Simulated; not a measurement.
# CN4H2, r2SCAN: a self-consistent calculation at fixed positions

Program: an electronic-structure code (development build), plane waves with its own PAW datasets. The cell is disordered. It was generated, and needn't be a real material.

## Input

Lengths are in Å, energies in eV and positions fractional. Keys for the starting density, mixing and convergence are left out.

```yaml
crystal:
  lattice:
    - [4.67436, 0.579824, 0.274474]
    - [0.212185, 4.473758, -0.172037]
    - [0.082522, 0.033287, 4.203643]
  atoms:
    - { symbol: C, position: [0.644544, 0.298093, 0.095984] }
    - { symbol: "N", position: [0.429301, 0.976864, 0.508717] }
    - { symbol: "N", position: [0.91481, 0.954571, 0.639305] }
    - { symbol: "N", position: [0.278774, 0.774234, 0.023827] }
    - { symbol: "N", position: [0.079569, 0.426372, 0.686933] }
    - { symbol: H, position: [0.807926, 0.724412, 0.134279] }
    - { symbol: H, position: [0.100924, 0.284674, 0.169182] }
kpoints:
  mp_grid: { grid: [4, 4, 4], shift: [0.0, 0.0, 0.0] }
magnetization:
  spin_polarized: false
scf:
  occupations: { method: fermi_dirac }
  lower_state_search: "off"
hamiltonian:
  pseudopotentials: { kind: paw }
  xc: r2scan
basis:
  ecutwfc: 500
```

## Result

- Free energy: -1791.9349 eV per cell, -255.9907 eV per atom (its zero depends on the PAW datasets)
- Energy extrapolated to zero smearing: -1791.8472 eV per cell
- Valence electrons: 26
- k-points at the start of the run: 36
- Spin: not polarised

Electrons near each atom are the smooth valence density's integral over a sphere (radii in Å: C 1.06, N 1.02, H 0.66). The spheres may overlap, only waves up to 11 Å⁻¹ are summed, and the values aren't ionic charges.

| Atom | Electrons |
|---|---|
| C 1 | 2.77 |
| N 2 | 4.03 |
| N 3 | 4.04 |
| N 4 | 4.04 |
| N 5 | 4.04 |
| H 6 | 0.35 |
| H 7 | 0.36 |

Long-wave Fourier components of the smooth valence density, as its integral over the cell times exp(-iG·r), in electrons:

| h k l | d, Å | Re | Im |
|---|---|---|---|
| 1 0 0 | 4.635 | 1.70 | -3.10 |
| 0 1 0 | 4.415 | 3.71 | 1.18 |
| 0 0 1 | 4.188 | -1.01 | 3.62 |
| 1 1 0 | 3.509 | 0.52 | 0.15 |
| 1 0 1 | 3.247 | -0.49 | 4.36 |
| 0 1 -1 | 3.106 | -4.09 | 0.79 |
| 1 0 -1 | 2.984 | -1.96 | -5.37 |
| 0 1 1 | 2.974 | -4.07 | 1.39 |
| 1 -1 0 | 2.955 | -5.32 | 1.10 |
| 1 1 1 | 2.730 | 4.22 | -2.35 |
| 1 1 -1 | 2.651 | 7.14 | 1.64 |
| 1 -1 1 | 2.515 | -4.55 | -0.38 |
| 1 -1 -1 | 2.325 | 1.32 | -2.04 |
| 2 0 0 | 2.317 | 1.25 | 1.37 |

This state isn't known to be the ground state.
